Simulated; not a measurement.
# Co4O8H4, PBE +U: a self-consistent calculation at fixed positions

Program: an electronic-structure code (development build), plane waves with its own PAW datasets. The cell is a known structure type with other elements put in, at an estimated volume. It was generated, and needn't be a real material.

## Input

Lengths are in Å, energies in eV and positions fractional. Keys for the starting density, mixing and convergence are left out.

```yaml
crystal:
  lattice:
    - [5.21017321, 0.0, 0.0]
    - [0.0, 5.18365152, 0.0]
    - [-2.15068985, 0.0, 4.74557012]
  atoms:
    - { symbol: Co, position: [0.76316, 0.01033, 0.75464] }
    - { symbol: Co, position: [0.23684, 0.51033, 0.74536] }
    - { symbol: Co, position: [0.23684, 0.98967, 0.24536] }
    - { symbol: Co, position: [0.76316, 0.48967, 0.25464] }
    - { symbol: O, position: [0.8752, 0.1256, 0.1206] }
    - { symbol: O, position: [0.1248, 0.6256, 0.3794] }
    - { symbol: O, position: [0.1248, 0.8744, 0.8794] }
    - { symbol: O, position: [0.8752, 0.3744, 0.6206] }
    - { symbol: O, position: [0.3749, 0.1238, 0.6279] }
    - { symbol: O, position: [0.6251, 0.6238, 0.8721] }
    - { symbol: O, position: [0.6251, 0.8762, 0.3721] }
    - { symbol: O, position: [0.3749, 0.3762, 0.1279] }
    - { symbol: H, position: [0.284, 0.027, 0.725] }
    - { symbol: H, position: [0.716, 0.527, 0.775] }
    - { symbol: H, position: [0.716, 0.973, 0.275] }
    - { symbol: H, position: [0.284, 0.473, 0.225] }
kpoints:
  mp_grid: { grid: [4, 4, 4], shift: [0.5, 0.5, 0.5] }
magnetization:
  spin_polarized: true
scf:
  occupations: { method: fermi_dirac }
hamiltonian:
  pseudopotentials: { kind: paw }
  xc: pbe
  hubbard:
    projectors: all-electron-ortho-atomic
    sites: [{ species: Co, l: d, u_eff: 3.26 }]
basis:
  ecutwfc: 420
```

## Result

- Free energy: -25095.7675 eV per cell, -1568.4855 eV per atom (its zero depends on the PAW datasets)
- Energy extrapolated to zero smearing: -25095.7660 eV per cell
- Valence electrons: 120
- k-points at the start of the run: 32 (the crystal's symmetry wasn't imposed)
- Spin: collinear
- Total spin moment of the cell: about 0.0 μB

Electrons near each atom are the smooth valence density's integral over a sphere (radii in Å: Co 1.39, O 0.95, H 0.66). The spheres may overlap, only waves up to 11 Å⁻¹ are summed, and the values aren't ionic charges. The spin moments are the program's own, from other spheres that don't overlap.

| Atom | Electrons | Spin moment, μB |
|---|---|---|
| Co 1 | 17.30 | 1.72 |
| Co 2 | 17.30 | -1.72 |
| Co 3 | 17.30 | -1.72 |
| Co 4 | 17.30 | 1.72 |
| O 5 | 5.70 | 0.01 |
| O 6 | 5.70 | -0.01 |
| O 7 | 5.70 | -0.01 |
| O 8 | 5.70 | 0.01 |
| O 9 | 5.89 | -0.01 |
| O 10 | 5.89 | 0.01 |
| O 11 | 5.89 | 0.01 |
| O 12 | 5.89 | -0.01 |
| H 13 | 1.10 | 0.00 |
| H 14 | 1.10 | 0.00 |
| H 15 | 1.10 | 0.00 |
| H 16 | 1.10 | 0.00 |

Long-wave Fourier components of the smooth valence density, as the integral over the cell of the density times exp(-iG·r), in electrons:

| h k l | d, Å | Re | Im |
|---|---|---|---|
| 1 0 0 | 4.746 | 4.32 | 0.00 |
| 1 1 0 | 3.500 | 3.10 | 0.00 |
| 1 -1 0 | 3.500 | -3.10 | 0.00 |
| 0 1 1 | 3.500 | 1.51 | 0.00 |
| 0 1 -1 | 3.500 | 1.51 | 0.00 |
| 1 1 -1 | 3.345 | 49.9 | 0.00 |
| 1 -1 -1 | 3.345 | 49.9 | 0.00 |
| 1 0 -2 | 2.593 | 0.98 | 0.00 |
| 0 2 0 | 2.592 | 47.4 | 0.00 |
| 1 1 1 | 2.479 | -20.6 | 0.00 |
| 1 -1 1 | 2.479 | -20.6 | 0.00 |
| 2 0 0 | 2.373 | -44.2 | 0.00 |
| 0 0 2 | 2.373 | -44.4 | 0.00 |
| 2 1 -1 | 2.319 | 7.14 | 0.00 |

This state isn't known to be the ground state.
